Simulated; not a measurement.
# Cu2O4Cr2, r2SCAN +U: a self-consistent calculation at fixed positions

Program: an electronic-structure code (development build), plane waves with its own PAW datasets. The cell is strained, with displaced atoms. It was generated, and needn't be a real material.

## Input

Lengths are in Å, energies in eV and positions fractional. Keys for the starting density, mixing and convergence are left out.

```yaml
crystal:
  lattice:
    - [2.820755, -0.091921, -0.066885]
    - [-1.489983, 2.56217, -0.101186]
    - [-0.256384, -0.595896, 12.040935]
  atoms:
    - { symbol: Cu, position: [0.320483, 0.659784, 0.248657], spin: 1.0 }
    - { symbol: Cu, position: [0.659603, 0.325745, 0.751368], spin: -1.0 }
    - { symbol: O, position: [0.299692, 0.612091, 0.083629] }
    - { symbol: O, position: [0.639175, 0.332074, 0.595582] }
    - { symbol: O, position: [0.345151, 0.741291, 0.40809] }
    - { symbol: O, position: [0.707795, 0.441145, 0.904695] }
    - { symbol: Cr, position: [0.966748, 0.974892, 0.016939], spin: 3.0 }
    - { symbol: Cr, position: [0.011254, 0.073355, 0.509364], spin: -3.0 }
kpoints:
  mp_grid: { grid: [7, 7, 2], shift: [0.0, 0.0, 0.5] }
magnetization:
  spin_polarized: true
scf:
  occupations: { method: fermi_dirac }
hamiltonian:
  pseudopotentials: { kind: paw }
  xc: r2scan
  hubbard:
    projectors: all-electron-ortho-atomic
    sites: [{ species: Cr, l: d, u_eff: 5.93 }]
basis:
  ecutwfc: 500
```

## Result

- Free energy: -22295.9148 eV per cell, -2786.9893 eV per atom (its zero depends on the PAW datasets)
- Energy extrapolated to zero smearing: -22295.9142 eV per cell
- Valence electrons: 90
- k-points at the start of the run: 49
- Spin: collinear
- Total spin moment of the cell: about 0.0 μB

Electrons near each atom are the smooth valence density's integral over a sphere (radii in Å: Cu 1.40, O 0.95, Cr 1.40). The spheres may overlap, only waves up to 11 Å⁻¹ are summed, and the values aren't ionic charges. The spin moments are the program's own, from other spheres that don't overlap.

| Atom | Electrons | Spin moment, μB |
|---|---|---|
| Cu 1 | 18.60 | 0.01 |
| Cu 2 | 18.87 | 0.00 |
| O 3 | 6.00 | -0.02 |
| O 4 | 5.91 | 0.02 |
| O 5 | 5.78 | 0.05 |
| O 6 | 5.79 | -0.02 |
| Cr 7 | 14.85 | 2.21 |
| Cr 8 | 14.35 | -2.30 |

Long-wave Fourier components of the smooth valence density, as the integral over the cell of the density times exp(-iG·r), in electrons:

| h k l | d, Å | Re | Im |
|---|---|---|---|
| 0 0 1 | 11.980 | 0.43 | -0.13 |
| 0 0 2 | 5.990 | -1.79 | -3.63 |
| 0 0 3 | 3.994 | -0.38 | -1.66 |
| 0 0 4 | 2.995 | 34.5 | -6.45 |
| 1 -1 0 | 2.527 | -4.45 | 1.74 |
| 0 1 -1 | 2.502 | -32.7 | 6.45 |
| 0 1 0 | 2.502 | -6.70 | -1.29 |
| 1 -1 1 | 2.477 | 32.3 | -0.26 |
| 1 -1 -1 | 2.468 | -27.1 | -3.05 |
| 0 1 -2 | 2.400 | 26.9 | 1.05 |
| 0 1 1 | 2.399 | 25.5 | 4.47 |
| 0 0 5 | 2.396 | 0.70 | -3.45 |
| 1 0 0 | 2.385 | -3.64 | 0.10 |
| 1 0 -1 | 2.381 | 31.1 | 4.17 |

This state isn't known to be the ground state.
